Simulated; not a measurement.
# Cl7Ag2Au2, a composed functional: a self-consistent calculation at fixed positions

Program: an electronic-structure code (development build), plane waves with its own PAW datasets. The cell is a crystal's, with a point defect. It was generated, and needn't be a real material.

## Input

Lengths are in Å, energies in eV and positions fractional. Keys for the starting density, mixing and convergence are left out.

```yaml
crystal:
  lattice:
    - [-0.090553, 4.122656, -0.008585]
    - [3.079573, -2.14073, 5.300479]
    - [10.300012, 1.848756, -5.483201]
  atoms:
    - { symbol: Cl, position: [0.412682, 0.108682, 0.163306] }
    - { symbol: Cl, position: [0.723028, 0.35996, 0.367561] }
    - { symbol: Cl, position: [0.633511, 0.854486, 0.84892] }
    - { symbol: Cl, position: [0.210396, 0.635154, 0.619537] }
    - { symbol: Cl, position: [0.209201, 0.306632, 0.919676] }
    - { symbol: Cl, position: [0.365182, 0.185481, 0.571743] }
    - { symbol: Cl, position: [0.7857, 0.721731, 0.110623] }
    - { symbol: Ag, position: [0.72689, 0.236772, 0.754445] }
    - { symbol: Ag, position: [0.192764, 0.718558, 0.241573] }
    - { symbol: Au, position: [0.002838, 0.023002, 0.99575] }
    - { symbol: Au, position: [0.567741, 0.533002, 0.511321] }
kpoints:
  mp_grid: { grid: [5, 3, 2], shift: [0.5, 0.5, 0.0] }
magnetization:
  spin_polarized: false
scf:
  occupations: { method: fermi_dirac }
  lower_state_search: "off"
hamiltonian:
  pseudopotentials: { kind: paw }
  xc: { exchange: r2scan, correlation: pbesol }
basis:
  ecutwfc: 500
```

## Result

- Free energy: -49185.7352 eV per cell, -4471.4305 eV per atom (its zero depends on the PAW datasets)
- Energy extrapolated to zero smearing: -49185.6473 eV per cell
- Valence electrons: 125
- k-points at the start of the run: 16
- Spin: not polarised

Electrons near each atom are the smooth valence density's integral over a sphere (radii in Å: Cl 1.28, Ag 1.40, Au 1.40). The spheres may overlap, only waves up to 11 Å⁻¹ are summed, and the values aren't ionic charges.

| Atom | Electrons |
|---|---|
| Cl 1 | 6.17 |
| Cl 2 | 6.37 |
| Cl 3 | 6.17 |
| Cl 4 | 6.47 |
| Cl 5 | 6.83 |
| Cl 6 | 6.31 |
| Cl 7 | 6.40 |
| Ag 8 | 17.81 |
| Ag 9 | 17.91 |
| Au 10 | 18.34 |
| Au 11 | 18.30 |

Long-wave Fourier components of the smooth valence density, as its integral over the cell times exp(-iG·r), in electrons:

| h k l | d, Å | Re | Im |
|---|---|---|---|
| 0 0 1 | 11.694 | 4.49 | 3.00 |
| 0 1 0 | 6.099 | -2.00 | -3.65 |
| 0 0 2 | 5.847 | 2.16 | -7.41 |
| 0 1 1 | 5.481 | 64.4 | 3.55 |
| 0 1 -1 | 5.337 | 8.35 | -3.97 |
| 0 1 2 | 4.291 | 8.57 | -1.84 |
| 0 1 -2 | 4.154 | -9.74 | -3.00 |
| 1 -1 0 | 3.907 | 0.41 | -9.12 |
| 0 0 3 | 3.898 | -8.82 | 10.9 |
| 1 -1 1 | 3.850 | -4.80 | 12.8 |
| 1 0 0 | 3.837 | -3.18 | 3.89 |
| 1 0 1 | 3.808 | 6.39 | -9.57 |
| 1 -1 -1 | 3.576 | 20.4 | 7.46 |
| 1 0 -1 | 3.502 | 45.2 | 4.11 |

This state isn't known to be the ground state.
